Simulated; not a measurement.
# Ca4Zn2Si2O8, PBE: a self-consistent calculation at fixed positions

Program: an electronic-structure code (development build), plane waves with its own PAW datasets. The cell is a known structure type with other elements put in, at an estimated volume. It was generated, and needn't be a real material.

## Input

Lengths are in Å, energies in eV and positions fractional. Keys for the starting density, mixing and convergence are left out.

```yaml
crystal:
  lattice:
    - [7.282828, 0.0, 0.0]
    - [0.0, 5.643673, 0.0]
    - [-0.009493, 0.0, 5.436174]
  atoms:
    - { symbol: Ca, position: [0.746, 0.695, 0.997] }
    - { symbol: Ca, position: [0.246, 0.305, 0.497] }
    - { symbol: Ca, position: [0.505, 0.177, 0.997] }
    - { symbol: Ca, position: [0.005, 0.823, 0.497] }
    - { symbol: Zn, position: [0.003, 0.192, 0.999] }
    - { symbol: Zn, position: [0.503, 0.808, 0.499] }
    - { symbol: Si, position: [0.245, 0.688, 0.0] }
    - { symbol: Si, position: [0.745, 0.312, 0.5] }
    - { symbol: O, position: [0.724, 0.601, 0.435] }
    - { symbol: O, position: [0.224, 0.399, 0.935] }
    - { symbol: O, position: [0.556, 0.154, 0.437] }
    - { symbol: O, position: [0.056, 0.846, 0.937] }
    - { symbol: O, position: [0.935, 0.221, 0.359] }
    - { symbol: O, position: [0.435, 0.779, 0.859] }
    - { symbol: O, position: [0.286, 0.689, 0.302] }
    - { symbol: O, position: [0.786, 0.311, 0.802] }
kpoints:
  mp_grid: { grid: [3, 3, 4], shift: [0.0, 0.0, 0.0] }
magnetization:
  spin_polarized: false
scf:
  occupations: { method: cold, width: 0.015 }
  lower_state_search: "off"
hamiltonian:
  pseudopotentials: { kind: paw }
  xc: pbe
basis:
  ecutwfc: 420
```

## Result

- Free energy: -19728.2388 eV per cell, -1233.0149 eV per atom (its zero depends on the PAW datasets)
- Energy extrapolated to zero smearing: -19728.2389 eV per cell
- Valence electrons: 120
- k-points at the start of the run: 14
- Spin: not polarised

Electrons near each atom are the smooth valence density's integral over a sphere (radii in Å: Ca 1.40, Zn 1.40, Si 1.40, O 0.95). The spheres may overlap, only waves up to 11 Å⁻¹ are summed, and the values aren't ionic charges.

| Atom | Electrons |
|---|---|
| Ca 1 | 8.53 |
| Ca 2 | 8.53 |
| Ca 3 | 8.53 |
| Ca 4 | 8.53 |
| Zn 5 | 11.63 |
| Zn 6 | 11.63 |
| Si 7 | 6.61 |
| Si 8 | 6.61 |
| O 9 | 5.81 |
| O 10 | 5.81 |
| O 11 | 5.79 |
| O 12 | 5.79 |
| O 13 | 5.81 |
| O 14 | 5.81 |
| O 15 | 5.81 |
| O 16 | 5.81 |

Long-wave Fourier components of the smooth valence density, as its integral over the cell times exp(-iG·r), in electrons:

| h k l | d, Å | Re | Im |
|---|---|---|---|
| 0 1 0 | 5.644 | 2.64 | 0.00 |
| 1 1 0 | 4.461 | 0.73 | -10.4 |
| 1 -1 0 | 4.461 | -0.73 | 10.4 |
| 1 0 -1 | 4.360 | 11.7 | -0.84 |
| 1 0 1 | 4.353 | 9.15 | -2.62 |
| 0 1 1 | 3.915 | 0.48 | -8.44 |
| 0 1 -1 | 3.915 | -0.48 | -8.44 |
| 2 0 0 | 3.641 | 11.2 | -0.41 |
| 1 1 -1 | 3.450 | 1.57 | 1.30 |
| 1 -1 -1 | 3.450 | 1.57 | 1.30 |
| 1 1 1 | 3.447 | 4.89 | 0.15 |
| 1 -1 1 | 3.447 | 4.89 | 0.15 |
| 2 1 0 | 3.060 | 30.8 | -1.69 |
| 2 -1 0 | 3.060 | 30.8 | -1.69 |

This state isn't known to be the ground state.
